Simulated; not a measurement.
# Cr2P2, PBE: a self-consistent calculation at fixed positions

Program: an electronic-structure code (development build), plane waves with its own PAW datasets. The cell is a known structure type with other elements put in, at an estimated volume. It was generated, and needn't be a real material.

## Input

Lengths are in Å, energies in eV and positions fractional. Keys for the starting density, mixing and convergence are left out.

```yaml
crystal:
  lattice:
    - [0.0, 3.14537, 0.0]
    - [3.14537, 0.0, 0.0]
    - [1.572685, 1.572685, -5.382604]
  atoms:
    - { symbol: Cr, position: [0.0, 0.0, 0.0] }
    - { symbol: Cr, position: [0.75, 0.25, 0.5] }
    - { symbol: P, position: [0.5, 0.5, 0.0] }
    - { symbol: P, position: [0.25, 0.75, 0.5] }
kpoints:
  mp_grid: { grid: [6, 6, 4], shift: [0.5, 0.5, 0.0] }
magnetization:
  spin_polarized: false
scf:
  occupations: { method: gaussian, width: 0.0488 }
  lower_state_search: "off"
hamiltonian:
  pseudopotentials: { kind: paw }
  xc: pbe
basis:
  ecutwfc: 420
```

## Result

- Free energy: -8265.9304 eV per cell, -2066.4826 eV per atom (its zero depends on the PAW datasets)
- Energy extrapolated to zero smearing: -8265.9275 eV per cell
- Valence electrons: 38
- k-points at the start of the run: 45
- Spin: not polarised

Electrons near each atom are the smooth valence density's integral over a sphere (radii in Å: Cr 1.40, P 1.39). The spheres may overlap, only waves up to 11 Å⁻¹ are summed, and the values aren't ionic charges.

| Atom | Electrons |
|---|---|
| Cr 1 | 13.97 |
| Cr 2 | 13.97 |
| P 3 | 5.08 |
| P 4 | 5.08 |

Long-wave Fourier components of the smooth valence density, as the integral over the cell of the density times exp(-iG·r), in electrons:

| h k l | d, Å | Re | Im |
|---|---|---|---|
| 0 1 0 | 3.019 | 7.68 | -7.68 |
| 0 1 1 | 3.019 | 7.68 | 7.68 |
| 1 0 0 | 3.019 | 7.68 | 7.68 |
| 1 0 1 | 3.019 | 7.68 | -7.68 |
| 0 0 2 | 2.691 | 20.2 | 0.00 |
| 0 1 2 | 2.365 | 6.91 | -6.91 |
| 0 1 -1 | 2.365 | 6.91 | 6.91 |
| 1 0 2 | 2.365 | 6.91 | 6.91 |
| 1 0 -1 | 2.365 | 6.91 | -6.91 |
| 1 1 0 | 2.055 | 14.3 | 0.00 |
| 1 1 2 | 2.055 | 14.3 | 0.00 |
| 1 -1 1 | 2.055 | 14.3 | 0.00 |
| 1 -1 -1 | 2.055 | 14.3 | 0.00 |
| 0 1 3 | 1.777 | 5.62 | 5.62 |

This state isn't known to be the ground state. Spin polarisation was switched off, and a magnetic state may lie much lower.
